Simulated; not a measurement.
# N6La3Te2, r2SCAN: a self-consistent calculation at fixed positions

Program: an electronic-structure code (development build), plane waves with its own PAW datasets. The cell is a known structure type with other elements put in, at an estimated volume. It was generated, and needn't be a real material.

## Input

Lengths are in Å, energies in eV and positions fractional. Keys for the starting density, mixing and convergence are left out.

```yaml
crystal:
  lattice:
    - [0.0, 4.169423, 0.0]
    - [4.169423, 0.0, 0.0]
    - [2.084711, 2.084711, -10.791918]
  atoms:
    - { symbol: "N", position: [0.9129, 0.4129, 0.1742] }
    - { symbol: "N", position: [0.4129, 0.9129, 0.1742] }
    - { symbol: "N", position: [0.0871, 0.5871, 0.8258] }
    - { symbol: "N", position: [0.5871, 0.0871, 0.8258] }
    - { symbol: La, position: [0.0, 0.0, 0.0] }
    - { symbol: Te, position: [0.3977, 0.3977, 0.2046] }
    - { symbol: Te, position: [0.6023, 0.6023, 0.7954] }
    - { symbol: "N", position: [0.3051, 0.3051, 0.3898] }
    - { symbol: "N", position: [0.6949, 0.6949, 0.6102] }
    - { symbol: La, position: [0.8195, 0.8195, 0.361] }
    - { symbol: La, position: [0.1805, 0.1805, 0.639] }
kpoints:
  mp_grid: { grid: [5, 5, 2], shift: [0.0, 0.0, 0.5] }
magnetization:
  spin_polarized: false
scf:
  occupations: { method: fermi_dirac }
  lower_state_search: "off"
hamiltonian:
  pseudopotentials: { kind: paw }
  xc: r2scan
basis:
  ecutwfc: 500
```

## Result

- Free energy: -35097.2471 eV per cell, -3190.6588 eV per atom (its zero depends on the PAW datasets)
- Energy extrapolated to zero smearing: -35097.2172 eV per cell
- Valence electrons: 95
- k-points at the start of the run: 15
- Spin: not polarised

Electrons near each atom are the smooth valence density's integral over a sphere (radii in Å: N 1.02, La 1.40, Te 1.40). The spheres may overlap, only waves up to 11 Å⁻¹ are summed, and the values aren't ionic charges.

| Atom | Electrons |
|---|---|
| N 1 | 4.90 |
| N 2 | 4.90 |
| N 3 | 4.90 |
| N 4 | 4.90 |
| La 5 | 8.08 |
| Te 6 | 14.56 |
| Te 7 | 14.56 |
| N 8 | 4.81 |
| N 9 | 4.81 |
| La 10 | 8.08 |
| La 11 | 8.08 |

Long-wave Fourier components of the smooth valence density, as its integral over the cell times exp(-iG·r), in electrons:

| h k l | d, Å | Re | Im |
|---|---|---|---|
| 0 0 1 | 10.792 | 7.18 | 0.00 |
| 0 0 2 | 5.396 | -25.9 | 0.00 |
| 0 1 0 | 4.094 | -10.1 | 0.00 |
| 0 1 1 | 4.094 | -10.1 | 0.00 |
| 1 0 0 | 4.094 | -10.1 | 0.00 |
| 1 0 1 | 4.094 | -10.1 | 0.00 |
| 0 1 -1 | 3.607 | 9.36 | 0.00 |
| 1 0 -1 | 3.607 | 9.36 | 0.00 |
| 0 1 2 | 3.607 | 9.36 | 0.00 |
| 1 0 2 | 3.607 | 9.36 | 0.00 |
| 0 0 3 | 3.597 | -13.7 | 0.00 |
| 0 1 3 | 2.999 | 21.8 | 0.00 |
| 0 1 -2 | 2.999 | 21.8 | 0.00 |
| 1 0 3 | 2.999 | 21.8 | 0.00 |

This state isn't known to be the ground state.
